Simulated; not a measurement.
# Cs4Sn2As4, r2SCAN: a self-consistent calculation at fixed positions

Program: an electronic-structure code (development build), plane waves with its own PAW datasets. The cell is a known structure type with other elements put in, at an estimated volume, with no exact symmetry. It was generated, and needn't be a real material.

## Input

Lengths are in Å, energies in eV and positions fractional. Keys for the starting density, mixing and convergence are left out.

```yaml
crystal:
  lattice:
    - [0.00020417, 0.0003204, 7.17521103]
    - [7.56173226, -3.98809752, 3.58764241]
    - [7.56316446, 3.99119944, -3.58721184]
  atoms:
    - { symbol: Cs, position: [0.327256, 0.012716, 0.692475] }
    - { symbol: Cs, position: [0.654629, 0.024391, 0.328203] }
    - { symbol: Cs, position: [0.161196, 0.690729, 0.025707] }
    - { symbol: Cs, position: [0.80444, 0.31235, 0.963066] }
    - { symbol: Sn, position: [0.241035, 0.50681, 0.503505] }
    - { symbol: Sn, position: [0.724618, 0.490895, 0.474875] }
    - { symbol: As, position: [0.319802, 0.757842, 0.401462] }
    - { symbol: As, position: [0.607347, 0.260565, 0.553817] }
    - { symbol: As, position: [0.196996, 0.420216, 0.767988] }
    - { symbol: As, position: [0.891269, 0.551321, 0.219935] }
kpoints:
  mp_grid: { grid: [4, 3, 3], shift: [0.5, 0.5, 0.5] }
magnetization:
  spin_polarized: false
scf:
  occupations: { method: gaussian, width: 0.0112 }
  lower_state_search: "off"
hamiltonian:
  pseudopotentials: { kind: paw }
  xc: r2scan
basis:
  ecutwfc: 500
```

## Result

- Free energy: -54283.6887 eV per cell, -5428.3689 eV per atom (its zero depends on the PAW datasets)
- Energy extrapolated to zero smearing: -54283.6887 eV per cell
- Valence electrons: 124
- k-points at the start of the run: 18
- Spin: not polarised

Electrons near each atom are the smooth valence density's integral over a sphere (radii in Å: Cs 1.40, Sn 1.40, As 1.40). The spheres may overlap, only waves up to 11 Å⁻¹ are summed, and the values aren't ionic charges.

| Atom | Electrons |
|---|---|
| Cs 1 | 6.67 |
| Cs 2 | 6.67 |
| Cs 3 | 6.69 |
| Cs 4 | 6.69 |
| Sn 5 | 12.46 |
| Sn 6 | 12.17 |
| As 7 | 14.09 |
| As 8 | 14.19 |
| As 9 | 14.00 |
| As 10 | 13.94 |

Long-wave Fourier components of the smooth valence density, as its integral over the cell times exp(-iG·r), in electrons:

| h k l | d, Å | Re | Im |
|---|---|---|---|
| 0 1 1 | 7.562 | 36.2 | 4.99 |
| 0 0 1 | 7.059 | -36.9 | -4.10 |
| 0 1 0 | 7.056 | -41.8 | -4.02 |
| 1 1 0 | 6.483 | 3.31 | 9.64 |
| 1 0 -1 | 6.483 | 5.68 | 8.04 |
| 1 0 0 | 5.336 | -3.51 | -7.72 |
| 1 1 -1 | 5.335 | -2.30 | -2.21 |
| 1 1 1 | 4.360 | -24.6 | -5.87 |
| 1 0 -2 | 4.360 | -22.9 | 10.2 |
| 1 -1 -1 | 4.359 | 18.0 | -9.62 |
| 1 2 0 | 4.359 | 22.0 | -1.12 |
| 0 1 2 | 4.263 | -21.1 | -1.74 |
| 0 2 1 | 4.261 | -26.2 | -3.09 |
| 1 2 1 | 4.125 | 8.82 | -3.82 |

This state isn't known to be the ground state.
